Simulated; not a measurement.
# Ag2Ga2S4, B3LYP5: a self-consistent calculation at fixed positions

Program: an electronic-structure code (development build), plane waves with its own PAW datasets. The cell is strained, with displaced atoms. It was generated, and needn't be a real material.

## Input

Lengths are in Å, energies in eV and positions fractional. Keys for the starting density, mixing and convergence are left out.

```yaml
crystal:
  lattice:
    - [0.014334, 5.880144, 0.01636]
    - [5.882134, 0.014334, 0.056633]
    - [2.897646, 2.932625, -5.23328]
  atoms:
    - { symbol: Ag, position: [0.902219, 0.939742, 0.03837] }
    - { symbol: Ag, position: [0.811347, 0.195624, 0.457023] }
    - { symbol: Ga, position: [0.471933, 0.490478, 0.004687] }
    - { symbol: Ga, position: [0.259439, 0.751568, 0.530236] }
    - { symbol: S, position: [0.346451, 0.406569, 0.790574] }
    - { symbol: S, position: [0.587346, 0.138441, 0.240269] }
    - { symbol: S, position: [0.876342, 0.869383, 0.7062] }
    - { symbol: S, position: [0.157731, 0.604491, 0.239855] }
kpoints:
  mp_grid: { grid: [2, 2, 2], shift: [0, 0, 0] }
magnetization:
  spin_polarized: false
scf:
  occupations: { method: fermi_dirac, width: 0.0258 }
hamiltonian:
  pseudopotentials: { kind: paw }
  xc: b3lyp5
basis:
  ecutwfc: 420
```

## Result

The hybrid ran on the mesh above. Its free energy and density were then corrected to a 4×4×4 mesh, by adding the change that a BLYP run showed between the two meshes.

- Free energy: -26397.9483 eV per cell, -3299.7435 eV per atom (its zero depends on the PAW datasets)
- Valence electrons: 88
- k-points at the start of the run: 8
- Spin: not polarised

Electrons near each atom are the smooth valence density's integral over a sphere (radii in Å: Ag 1.40, Ga 1.40, S 1.32). The spheres may overlap, only waves up to 11 Å⁻¹ are summed, and the values aren't ionic charges.

| Atom | Electrons |
|---|---|
| Ag 1 | 18.06 |
| Ag 2 | 18.34 |
| Ga 3 | 12.47 |
| Ga 4 | 12.03 |
| S 5 | 5.49 |
| S 6 | 5.49 |
| S 7 | 5.68 |
| S 8 | 5.40 |

Long-wave Fourier components of the smooth valence density, as the integral over the cell of the density times exp(-iG·r), in electrons:

| h k l | d, Å | Re | Im |
|---|---|---|---|
| 0 0 1 | 5.269 | 0.84 | -6.80 |
| 0 1 0 | 5.178 | 8.26 | 1.20 |
| 1 0 0 | 5.147 | 7.17 | 9.45 |
| 1 0 1 | 5.123 | 2.53 | -1.09 |
| 0 1 1 | 5.094 | -9.75 | 2.80 |
| 1 1 1 | 4.168 | -3.31 | 12.5 |
| 1 -1 0 | 4.148 | 3.55 | 16.7 |
| 1 1 0 | 3.297 | 39.2 | 24.6 |
| 1 -1 1 | 3.275 | 42.5 | 4.45 |
| 1 -1 -1 | 3.244 | 37.9 | -13.3 |
| 1 1 2 | 3.241 | 42.0 | -0.54 |
| 0 1 -1 | 3.042 | 1.87 | 9.65 |
| 1 0 -1 | 3.023 | -9.77 | 4.29 |
| 1 0 2 | 3.008 | 0.36 | 4.55 |

This state isn't known to be the ground state.
